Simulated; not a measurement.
# V2Ir4, a composed functional: a self-consistent calculation at fixed positions

Program: an electronic-structure code (development build), plane waves with its own PAW datasets. The cell is a known structure type with other elements put in, then strained and with its atoms displaced. It was generated, and needn't be a real material.

## Input

Lengths are in Å, energies in eV and positions fractional. Keys for the starting density, mixing and convergence are left out.

```yaml
crystal:
  lattice:
    - [0.103234, 3.579707, 3.705741]
    - [3.58116, 0.035407, 3.773568]
    - [3.533665, 3.600039, 0.082902]
  atoms:
    - { symbol: V, position: [0.006655, 0.973842, 0.976903], spin: 2.0 }
    - { symbol: V, position: [0.215269, 0.276788, 0.249959], spin: 2.0 }
    - { symbol: Ir, position: [0.644173, 0.61082, 0.627003], spin: 1.0 }
    - { symbol: Ir, position: [0.116501, 0.633564, 0.573403], spin: 1.0 }
    - { symbol: Ir, position: [0.682782, 0.58299, 0.09714], spin: 1.0 }
    - { symbol: Ir, position: [0.628768, 0.126185, 0.642818], spin: 1.0 }
kpoints:
  mp_grid: { grid: [5, 4, 5], shift: [0, 0, 0] }
magnetization:
  spin_polarized: true
scf:
  occupations: { method: fermi_dirac }
hamiltonian:
  pseudopotentials: { kind: paw }
  xc:
    exchange: pbe
    correlation: pbe
    exx: [{ coeff: 0.246, omega: 1.193 }, { coeff: 0.053 }]
basis:
  ecutwfc: 420
```

## Result

- Free energy: -53567.4238 eV per cell, -8927.9040 eV per atom (its zero depends on the PAW datasets)
- Energy extrapolated to zero smearing: -53567.3449 eV per cell
- Valence electrons: 94
- k-points at the start of the run: 51
- Spin: collinear
- Total spin moment of the cell: about 3.7 μB

Electrons near each atom are the smooth valence density's integral over a sphere (radii in Å: V 1.40, Ir 1.40). The spheres may overlap, only waves up to 11 Å⁻¹ are summed, and the values aren't ionic charges. The spin moments are the program's own, from other spheres that don't overlap.

| Atom | Electrons | Spin moment, μB |
|---|---|---|
| V 1 | 11.90 | 1.93 |
| V 2 | 11.96 | 1.71 |
| Ir 3 | 16.46 | -0.14 |
| Ir 4 | 16.53 | -0.09 |
| Ir 5 | 16.47 | -0.12 |
| Ir 6 | 16.36 | -0.11 |

Long-wave Fourier components of the smooth valence density, as its integral over the cell times exp(-iG·r), in electrons:

| h k l | d, Å | Re | Im |
|---|---|---|---|
| 1 1 1 | 4.230 | -5.62 | -7.42 |
| 0 1 0 | 4.173 | -12.1 | 6.62 |
| 0 0 1 | 4.103 | -7.72 | 8.70 |
| 1 0 0 | 4.070 | -0.06 | 11.9 |
| 1 1 0 | 3.696 | -1.25 | 0.75 |
| 1 0 1 | 3.572 | -5.02 | -1.89 |
| 0 1 1 | 3.503 | 0.13 | 3.65 |
| 1 2 1 | 2.597 | 13.2 | 8.22 |
| 2 1 1 | 2.573 | 14.3 | -1.90 |
| 0 1 -1 | 2.564 | 13.8 | -4.93 |
| 1 1 2 | 2.521 | 12.0 | 4.56 |
| 1 0 -1 | 2.491 | 15.2 | 6.38 |
| 1 -1 0 | 2.482 | 11.7 | -5.83 |
| 2 2 1 | 2.243 | 16.5 | -12.9 |

This state isn't known to be the ground state.
